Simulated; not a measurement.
# CaAu2Ge2, PBE: a self-consistent calculation at fixed positions

Program: an electronic-structure code (development build), plane waves with its own PAW datasets. The cell is a crystal's, with a point defect. It was generated, and needn't be a real material.

## Input

Lengths are in Å, energies in eV and positions fractional. Keys for the starting density, mixing and convergence are left out.

```yaml
crystal:
  lattice:
    - [-0.066514, 4.360636, -0.021127]
    - [4.15669, -0.066514, -0.149535]
    - [2.217745, 2.171455, -5.014866]
  atoms:
    - { symbol: Ca, position: [0.044762, 0.971111, 0.978055] }
    - { symbol: Au, position: [0.696054, 0.247825, 0.480555] }
    - { symbol: Ge, position: [0.267434, 0.72135, 0.47423] }
    - { symbol: Ge, position: [0.366948, 0.362888, 0.26942] }
    - { symbol: Au, position: [0.641995, 0.613893, 0.75111] }
kpoints:
  mp_grid: { grid: [5, 5, 4], shift: [0.0, 0.5, 0.5] }
magnetization:
  spin_polarized: false
scf:
  occupations: { method: fermi_dirac }
  lower_state_search: "off"
hamiltonian:
  pseudopotentials: { kind: paw }
  xc: pbe
basis:
  ecutwfc: 420
```

## Result

- Free energy: -36704.5045 eV per cell, -7340.9009 eV per atom (its zero depends on the PAW datasets)
- Energy extrapolated to zero smearing: -36704.4638 eV per cell
- Valence electrons: 76
- k-points at the start of the run: 50
- Spin: not polarised

Electrons near each atom are the smooth valence density's integral over a sphere (radii in Å: Ca 1.40, Au 1.40, Ge 1.40). The spheres may overlap, only waves up to 11 Å⁻¹ are summed, and the values aren't ionic charges.

| Atom | Electrons |
|---|---|
| Ca 1 | 8.51 |
| Au 2 | 18.42 |
| Ge 3 | 13.39 |
| Ge 4 | 13.77 |
| Au 5 | 18.25 |

Long-wave Fourier components of the smooth valence density, as its integral over the cell times exp(-iG·r), in electrons:

| h k l | d, Å | Re | Im |
|---|---|---|---|
| 0 0 1 | 4.920 | -21.0 | 1.10 |
| 1 0 1 | 4.002 | -5.92 | -3.19 |
| 1 0 0 | 3.969 | -15.8 | 3.34 |
| 0 1 1 | 3.923 | -8.57 | 3.32 |
| 0 1 0 | 3.728 | -12.7 | -1.10 |
| 1 -1 0 | 3.054 | 5.86 | -5.92 |
| 1 1 1 | 2.958 | 6.98 | -7.80 |
| 0 1 2 | 2.667 | 18.0 | -1.68 |
| 1 -1 -1 | 2.647 | 19.7 | -5.90 |
| 1 0 2 | 2.635 | 14.9 | -3.29 |
| 1 0 -1 | 2.607 | 24.2 | -2.03 |
| 1 1 2 | 2.603 | 20.9 | 11.4 |
| 1 -1 1 | 2.544 | 22.6 | 2.78 |
| 0 1 -1 | 2.488 | 19.3 | 3.71 |

This state isn't known to be the ground state.
